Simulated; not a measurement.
# C6CdSn, PBE: a self-consistent calculation at fixed positions

Program: an electronic-structure code (development build), plane waves with its own PAW datasets. The cell is a known structure type with other elements put in, then strained and with its atoms displaced. It was generated, and needn't be a real material.

## Input

Lengths are in Å, energies in eV and positions fractional. Keys for the starting density, mixing and convergence are left out.

```yaml
crystal:
  lattice:
    - [4.911862, -0.004536, -0.001596]
    - [-2.459859, 4.295268, 0.02254]
    - [0.001186, -2.839447, 4.458427]
  atoms:
    - { symbol: C, position: [0.407755, 0.208269, 0.244176] }
    - { symbol: C, position: [0.028288, 0.457276, 0.261057] }
    - { symbol: C, position: [0.799674, 0.81941, 0.255769] }
    - { symbol: C, position: [0.590628, 0.773916, 0.739424] }
    - { symbol: C, position: [0.983559, 0.5551, 0.756926] }
    - { symbol: C, position: [0.177096, 0.16818, 0.753819] }
    - { symbol: Cd, position: [0.493834, 0.003866, 0.503426] }
    - { symbol: Sn, position: [0.997634, 0.02014, 0.002369] }
kpoints:
  mp_grid: { grid: [5, 5, 4], shift: [0.0, 0.5, 0.5] }
magnetization:
  spin_polarized: false
scf:
  occupations: { method: methfessel_paxton, width: 0.0206 }
  lower_state_search: "off"
hamiltonian:
  pseudopotentials: { kind: paw }
  xc: pbe
basis:
  ecutwfc: 420
```

## Result

- Free energy: -15750.0084 eV per cell, -1968.7510 eV per atom (its zero depends on the PAW datasets)
- Energy extrapolated to zero smearing: -15750.0084 eV per cell
- Valence electrons: 58
- k-points at the start of the run: 50
- Spin: not polarised

Electrons near each atom are the smooth valence density's integral over a sphere (radii in Å: C 1.06, Cd 1.40, Sn 1.40). The spheres may overlap, only waves up to 11 Å⁻¹ are summed, and the values aren't ionic charges.

| Atom | Electrons |
|---|---|
| C 1 | 3.47 |
| C 2 | 3.50 |
| C 3 | 3.35 |
| C 4 | 3.52 |
| C 5 | 3.34 |
| C 6 | 3.56 |
| Cd 7 | 19.17 |
| Sn 8 | 14.32 |

Long-wave Fourier components of the smooth valence density, as its integral over the cell times exp(-iG·r), in electrons:

| h k l | d, Å | Re | Im |
|---|---|---|---|
| 0 0 1 | 4.473 | -6.03 | 0.21 |
| 0 1 -1 | 4.077 | -3.48 | -1.41 |
| 1 -1 0 | 4.073 | -3.19 | 0.51 |
| 1 0 0 | 4.066 | -2.73 | -0.58 |
| 0 1 0 | 3.633 | 22.7 | -1.21 |
| 1 -1 1 | 3.591 | 21.9 | 1.72 |
| 1 0 -1 | 3.589 | 22.8 | 0.56 |
| 1 -1 -1 | 2.644 | 20.9 | 1.60 |
| 1 0 1 | 2.641 | 20.3 | 0.27 |
| 0 1 -2 | 2.630 | 20.3 | -0.30 |
| 1 -2 1 | 2.475 | 13.3 | 2.58 |
| 1 1 -1 | 2.471 | 13.9 | -0.64 |
| 2 -1 0 | 2.456 | 13.4 | 2.51 |
| 0 1 1 | 2.286 | -5.66 | -0.55 |

This state isn't known to be the ground state.
